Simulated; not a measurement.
# In2FeF6Si, a composed functional: a self-consistent calculation at fixed positions

Program: an electronic-structure code (development build), plane waves with its own PAW datasets. The cell is a slab in vacuum. It was generated, and needn't be a real material.

## Input

Lengths are in Å, energies in eV and positions fractional. Keys for the starting density, mixing and convergence are left out.

```yaml
crystal:
  lattice:
    - [5.85373, 0.0, 0.0]
    - [3.058311, 4.850517, 0.0]
    - [0.0, 0.0, 20.61320993]
  atoms:
    - { symbol: In, position: [0.367652, 0.373164, 0.46929735] }
    - { symbol: In, position: [0.037788, 0.042606, 0.57894503] }
    - { symbol: Fe, position: [0.034453, 0.041475, 0.41235693] }
    - { symbol: F, position: [0.518387, 0.520072, 0.5867493] }
    - { symbol: F, position: [0.889503, 0.336174, 0.46140967] }
    - { symbol: F, position: [0.896459, 0.889974, 0.46392348] }
    - { symbol: F, position: [0.518483, 0.078207, 0.58753052] }
    - { symbol: F, position: [0.33441, 0.888658, 0.4620843] }
    - { symbol: F, position: [0.073423, 0.520683, 0.58764307] }
    - { symbol: Si, position: [0.705841, 0.707221, 0.52488851] }
kpoints:
  mp_grid: { grid: [4, 4, 1], shift: [0.5, 0.0, 0.0] }
magnetization:
  spin_polarized: true
scf:
  occupations: { method: fermi_dirac, width: 0.0144 }
hamiltonian:
  pseudopotentials: { kind: paw }
  xc: { exchange: r2scan, correlation: pbe }
efield:
  axis: 3
  dipole_correction: true
basis:
  ecutwfc: 500
```

## Result

- Free energy: -21201.1534 eV per cell, -2120.1153 eV per atom (its zero depends on the PAW datasets)
- Energy extrapolated to zero smearing: -21201.1534 eV per cell
- Valence electrons: 88
- k-points at the start of the run: 8
- Spin: collinear
- Total spin moment of the cell: about 4.0 μB

Electrons near each atom are the smooth valence density's integral over a sphere (radii in Å: In 1.40, Fe 1.40, F 0.96, Si 1.40). The spheres may overlap, only waves up to 11 Å⁻¹ are summed, and the values aren't ionic charges. The spin moments are the program's own, from other spheres that don't overlap.

| Atom | Electrons | Spin moment, μB |
|---|---|---|
| In 1 | 11.14 | 0.00 |
| In 2 | 11.17 | 0.00 |
| Fe 3 | 16.35 | 3.11 |
| F 4 | 6.64 | 0.01 |
| F 5 | 6.81 | 0.10 |
| F 6 | 6.79 | 0.08 |
| F 7 | 6.64 | 0.01 |
| F 8 | 6.79 | 0.09 |
| F 9 | 6.64 | 0.01 |
| Si 10 | 2.71 | 0.02 |

Long-wave Fourier components of the smooth valence density, as its integral over the cell times exp(-iG·r), in electrons:

| h k l | d, Å | Re | Im |
|---|---|---|---|
| 0 0 1 | 20.613 | -79.3 | 2.14 |
| 0 0 2 | 10.307 | 56.1 | -2.22 |
| 0 0 3 | 6.871 | -25.6 | -1.00 |
| 0 0 4 | 5.153 | -3.10 | 7.44 |
| 1 1 0 | 5.072 | 17.7 | -2.80 |
| 1 0 0 | 4.952 | 15.4 | -9.63 |
| 1 1 1 | 4.925 | -18.8 | -3.36 |
| 1 1 -1 | 4.925 | -11.9 | 7.61 |
| 0 1 0 | 4.851 | 14.5 | -9.98 |
| 1 0 1 | 4.815 | -14.0 | 2.27 |
| 1 0 -1 | 4.815 | -12.3 | 14.9 |
| 0 1 1 | 4.722 | -13.4 | 2.63 |
| 0 1 -1 | 4.722 | -11.4 | 15.0 |
| 1 1 2 | 4.551 | 14.7 | 8.85 |

This state isn't known to be the ground state.
